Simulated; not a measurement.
# LuHg3, PBE: a self-consistent calculation at fixed positions

Program: an electronic-structure code (development build), plane waves with its own PAW datasets. The cell is a known structure type with other elements put in, then strained and with its atoms displaced. It was generated, and needn't be a real material.

## Input

Lengths are in Å, energies in eV and positions fractional. Keys for the starting density, mixing and convergence are left out.

```yaml
crystal:
  lattice:
    - [4.44831, 0.118117, 0.097492]
    - [0.118117, 4.5115, -0.043988]
    - [0.097492, -0.043988, 4.31827]
  atoms:
    - { symbol: Lu, position: [0.011848, 0.974916, 0.996163] }
    - { symbol: Hg, position: [0.989251, 0.494825, 0.548485] }
    - { symbol: Hg, position: [0.508334, 0.9338, 0.516164] }
    - { symbol: Hg, position: [0.57112, 0.507387, 0.034813] }
kpoints:
  mp_grid: { grid: [4, 4, 4], shift: [0.0, 0.5, 0.0] }
magnetization:
  spin_polarized: false
scf:
  occupations: { method: fermi_dirac }
  lower_state_search: "off"
hamiltonian:
  pseudopotentials: { kind: paw }
  xc: pbe
basis:
  ecutwfc: 420
```

## Result

- Free energy: -56172.9661 eV per cell, -14043.2415 eV per atom (its zero depends on the PAW datasets)
- Energy extrapolated to zero smearing: -56172.9216 eV per cell
- Valence electrons: 85
- k-points at the start of the run: 32
- Spin: not polarised

Electrons near each atom are the smooth valence density's integral over a sphere (radii in Å: Lu 1.40, Hg 1.40). The spheres may overlap, only waves up to 11 Å⁻¹ are summed, and the values aren't ionic charges.

| Atom | Electrons |
|---|---|
| Lu 1 | 22.87 |
| Hg 2 | 18.74 |
| Hg 3 | 18.72 |
| Hg 4 | 18.73 |

Long-wave Fourier components of the smooth valence density, as its integral over the cell times exp(-iG·r), in electrons:

| h k l | d, Å | Re | Im |
|---|---|---|---|
| 0 1 0 | 4.506 | 3.03 | 9.90 |
| 1 0 0 | 4.440 | 6.08 | 7.24 |
| 0 0 1 | 4.314 | 4.99 | 3.42 |
| 1 1 0 | 3.251 | 3.89 | -10.8 |
| 1 0 1 | 3.167 | 7.57 | 8.30 |
| 0 1 -1 | 3.151 | 5.60 | -2.00 |
| 0 1 1 | 3.083 | 4.92 | -0.86 |
| 1 -1 0 | 3.082 | 4.50 | -3.67 |
| 1 0 -1 | 3.026 | 5.68 | -2.79 |
| 1 1 1 | 2.618 | 45.2 | -4.90 |
| 1 1 -1 | 2.575 | 45.4 | 7.07 |
| 1 -1 1 | 2.564 | 43.2 | -18.1 |
| 1 -1 -1 | 2.454 | 43.7 | -5.89 |
| 0 2 0 | 2.253 | 37.8 | 10.9 |

This state isn't known to be the ground state.
